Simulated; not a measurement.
# Te4La2Se2, a composed functional: a self-consistent calculation at fixed positions

Program: an electronic-structure code (development build), plane waves with its own PAW datasets. The cell is a known structure type with other elements put in, at an estimated volume. It was generated, and needn't be a real material.

## Input

Lengths are in Å, energies in eV and positions fractional. Keys for the starting density, mixing and convergence are left out.

```yaml
crystal:
  lattice:
    - [4.292293, 0.0, 0.0]
    - [2.146147, -12.622022, 0.0]
    - [0.0, 0.0, -4.291286]
  atoms:
    - { symbol: Te, position: [0.57264, 0.85472, 0.75] }
    - { symbol: Te, position: [0.42736, 0.14528, 0.25] }
    - { symbol: Te, position: [0.92749, 0.14502, 0.75] }
    - { symbol: Te, position: [0.07251, 0.85498, 0.25] }
    - { symbol: La, position: [0.1772, 0.6456, 0.75] }
    - { symbol: La, position: [0.8228, 0.3544, 0.25] }
    - { symbol: Se, position: [0.29636, 0.40728, 0.75] }
    - { symbol: Se, position: [0.70364, 0.59272, 0.25] }
kpoints:
  mp_grid: { grid: [3, 1, 3], shift: [0, 0, 0] }
magnetization:
  spin_polarized: false
scf:
  occupations: { method: fermi_dirac }
hamiltonian:
  pseudopotentials: { kind: paw }
  xc:
    exchange: pbe
    correlation: pbe
    exx: { coeff: 0.243, omega: 0.124 }
basis:
  ecutwfc: 420
```

## Result

The hybrid ran on the mesh above. Its free energy and density were then corrected to a 4×2×4 mesh, by adding the change that a PBE run showed between the two meshes.

- Free energy: -51397.8386 eV per cell, -6424.7298 eV per atom (its zero depends on the PAW datasets)
- Valence electrons: 118
- k-points at the start of the run: 4
- Spin: not polarised

Electrons near each atom are the smooth valence density's integral over a sphere (radii in Å: Te 1.40, La 1.40, Se 1.40). The spheres may overlap, only waves up to 11 Å⁻¹ are summed, and the values aren't ionic charges.

| Atom | Electrons |
|---|---|
| Te 1 | 14.06 |
| Te 2 | 14.06 |
| Te 3 | 14.06 |
| Te 4 | 14.06 |
| La 5 | 8.10 |
| La 6 | 8.10 |
| Se 7 | 15.15 |
| Se 8 | 15.15 |

Long-wave Fourier components of the smooth valence density, as the integral over the cell of the density times exp(-iG·r), in electrons:

| h k l | d, Å | Re | Im |
|---|---|---|---|
| 0 1 0 | 12.622 | -0.80 | 0.00 |
| 0 2 0 | 6.311 | -6.67 | 0.00 |
| 1 1 0 | 4.232 | -2.03 | 0.00 |
| 1 0 0 | 4.232 | -2.03 | 0.00 |
| 0 3 0 | 4.207 | -27.4 | 0.00 |
| 0 1 1 | 4.063 | 4.71 | 0.00 |
| 0 1 -1 | 4.063 | -4.71 | 0.00 |
| 1 2 0 | 3.824 | 8.41 | 0.00 |
| 1 -1 0 | 3.824 | 8.41 | 0.00 |
| 0 2 1 | 3.549 | -12.4 | 0.00 |
| 0 2 -1 | 3.549 | 12.4 | 0.00 |
| 1 3 0 | 3.270 | -16.1 | 0.00 |
| 1 -2 0 | 3.270 | -16.1 | 0.00 |
| 0 4 0 | 3.155 | -56.5 | 0.00 |

This state isn't known to be the ground state.
